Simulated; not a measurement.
# Ni2Si6Y2, PBE: a self-consistent calculation at fixed positions

Program: an electronic-structure code (development build), plane waves with its own PAW datasets. The cell is strained, with displaced atoms. It was generated, and needn't be a real material.

## Input

Lengths are in Å, energies in eV and positions fractional. Keys for the starting density, mixing and convergence are left out.

```yaml
crystal:
  lattice:
    - [-4.081805, -0.017757, 0.052927]
    - [-0.017478, -4.137484, -0.005357]
    - [-0.129571, 2.082964, 10.581416]
  atoms:
    - { symbol: Ni, position: [0.482559, 0.643424, 0.227418] }
    - { symbol: Si, position: [0.005856, 0.574263, 0.128069] }
    - { symbol: "Y", position: [0.982962, 0.171363, 0.331907] }
    - { symbol: Si, position: [0.509017, 0.037306, 0.116326] }
    - { symbol: Si, position: [0.50571, 0.296295, 0.579882] }
    - { symbol: Ni, position: [0.510073, 0.390804, 0.786777] }
    - { symbol: Si, position: [0.524119, 0.71589, 0.442613] }
    - { symbol: "Y", position: [4.0e-05, 0.826231, 0.650247] }
    - { symbol: Si, position: [0.007281, 0.465402, 0.885638] }
    - { symbol: Si, position: [0.500661, 0.932796, 0.8819] }
kpoints:
  mp_grid: { grid: [5, 5, 2], shift: [0.0, 0.0, 0.0] }
magnetization:
  spin_polarized: false
scf:
  occupations: { method: gaussian, width: 0.012 }
  lower_state_search: "off"
hamiltonian:
  pseudopotentials: { kind: paw }
  xc: pbe
basis:
  ecutwfc: 420
```

## Result

- Free energy: -23197.5299 eV per cell, -2319.7530 eV per atom (its zero depends on the PAW datasets)
- Energy extrapolated to zero smearing: -23197.5295 eV per cell
- Valence electrons: 82
- k-points at the start of the run: 26
- Spin: not polarised

Electrons near each atom are the smooth valence density's integral over a sphere (radii in Å: Ni 1.38, Si 1.40, Y 1.40). The spheres may overlap, only waves up to 11 Å⁻¹ are summed, and the values aren't ionic charges.

| Atom | Electrons |
|---|---|
| Ni 1 | 18.16 |
| Si 2 | 3.38 |
| Y 3 | 8.92 |
| Si 4 | 3.35 |
| Si 5 | 3.51 |
| Ni 6 | 18.23 |
| Si 7 | 3.45 |
| Y 8 | 8.92 |
| Si 9 | 3.30 |
| Si 10 | 3.34 |

Long-wave Fourier components of the smooth valence density, as its integral over the cell times exp(-iG·r), in electrons:

| h k l | d, Å | Re | Im |
|---|---|---|---|
| 0 0 1 | 10.576 | -0.49 | -0.64 |
| 0 0 2 | 5.288 | -32.9 | 1.41 |
| 1 0 0 | 4.081 | -20.5 | 0.39 |
| 0 1 -1 | 4.063 | -19.3 | 1.86 |
| 0 1 0 | 4.058 | -15.8 | 3.24 |
| 1 0 1 | 3.841 | -11.4 | -1.30 |
| 1 0 -1 | 3.774 | -7.71 | -0.15 |
| 0 1 -2 | 3.573 | 1.08 | 1.47 |
| 0 1 1 | 3.564 | 6.34 | -3.22 |
| 0 0 3 | 3.525 | -7.94 | 4.58 |
| 1 0 2 | 3.272 | 18.3 | -2.16 |
| 1 0 -2 | 3.191 | 21.0 | 3.25 |
| 0 1 -3 | 2.962 | 30.7 | -0.70 |
| 0 1 2 | 2.954 | 28.6 | -3.91 |

This state isn't known to be the ground state.
